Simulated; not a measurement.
# O8TaRb3, PBE: a self-consistent calculation at fixed positions

Program: an electronic-structure code (development build), plane waves with its own PAW datasets. The cell is strained, with displaced atoms. It was generated, and needn't be a real material.

## Input

Lengths are in Å, energies in eV and positions fractional. Keys for the starting density, mixing and convergence are left out.

```yaml
crystal:
  lattice:
    - [-3.510294, 3.507533, 4.013405]
    - [3.504033, -3.513584, 4.013221]
    - [3.508453, 3.511743, -4.018699]
  atoms:
    - { symbol: O, position: [0.357286, 0.328812, 0.271669] }
    - { symbol: O, position: [0.660463, 0.937561, 0.99332] }
    - { symbol: O, position: [0.053473, 0.075379, 0.723646] }
    - { symbol: O, position: [0.935173, 0.653605, 0.00476] }
    - { symbol: Ta, position: [0.990618, 0.007877, 0.997341] }
    - { symbol: Rb, position: [0.498418, 0.500924, 0.007419] }
    - { symbol: O, position: [0.268461, 0.274684, 0.424665] }
    - { symbol: O, position: [0.728507, 0.145532, 0.00308] }
    - { symbol: O, position: [0.851865, 0.851948, 0.56876] }
    - { symbol: O, position: [0.148746, 0.722804, 0.004492] }
    - { symbol: Rb, position: [0.753346, 0.253346, 0.514345] }
    - { symbol: Rb, position: [0.245395, 0.746242, 0.486459] }
kpoints:
  mp_grid: { grid: [4, 4, 4], shift: [0.5, 0.0, 0.5] }
magnetization:
  spin_polarized: false
scf:
  occupations: { method: fermi_dirac }
  lower_state_search: "off"
hamiltonian:
  pseudopotentials: { kind: paw }
  xc: pbe
basis:
  ecutwfc: 420
```

## Result

- Free energy: -24267.8066 eV per cell, -2022.3172 eV per atom (its zero depends on the PAW datasets)
- Energy extrapolated to zero smearing: -24267.8065 eV per cell
- Valence electrons: 88
- k-points at the start of the run: 32
- Spin: not polarised

Electrons near each atom are the smooth valence density's integral over a sphere (radii in Å: O 0.95, Ta 1.40, Rb 1.40). The spheres may overlap, only waves up to 11 Å⁻¹ are summed, and the values aren't ionic charges.

| Atom | Electrons |
|---|---|
| O 1 | 5.75 |
| O 2 | 6.06 |
| O 3 | 5.91 |
| O 4 | 5.87 |
| Ta 5 | 11.33 |
| Rb 6 | 7.49 |
| O 7 | 5.72 |
| O 8 | 6.04 |
| O 9 | 5.88 |
| O 10 | 5.85 |
| Rb 11 | 7.53 |
| Rb 12 | 7.51 |

Long-wave Fourier components of the smooth valence density, as the integral over the cell of the density times exp(-iG·r), in electrons:

| h k l | d, Å | Re | Im |
|---|---|---|---|
| 0 1 -1 | 5.288 | 10.3 | -0.72 |
| 1 0 -1 | 5.285 | 12.7 | -0.26 |
| 1 0 0 | 5.280 | 12.4 | 1.16 |
| 0 1 0 | 5.277 | 11.8 | -1.09 |
| 1 -1 0 | 4.962 | 13.0 | 1.34 |
| 0 0 1 | 4.960 | 13.4 | -0.55 |
| 1 1 -1 | 4.013 | -0.29 | 0.50 |
| 1 -1 1 | 3.510 | 0.47 | 0.88 |
| 1 -1 -1 | 3.506 | 4.03 | 1.10 |
| 1 1 -2 | 3.123 | 13.5 | 18.5 |
| 2 0 -1 | 3.120 | 13.9 | -15.8 |
| 0 2 -1 | 3.120 | 15.0 | -19.0 |
| 1 1 0 | 3.116 | 14.2 | 17.7 |
| 0 1 -2 | 2.925 | -0.11 | 14.2 |

This state isn't known to be the ground state.
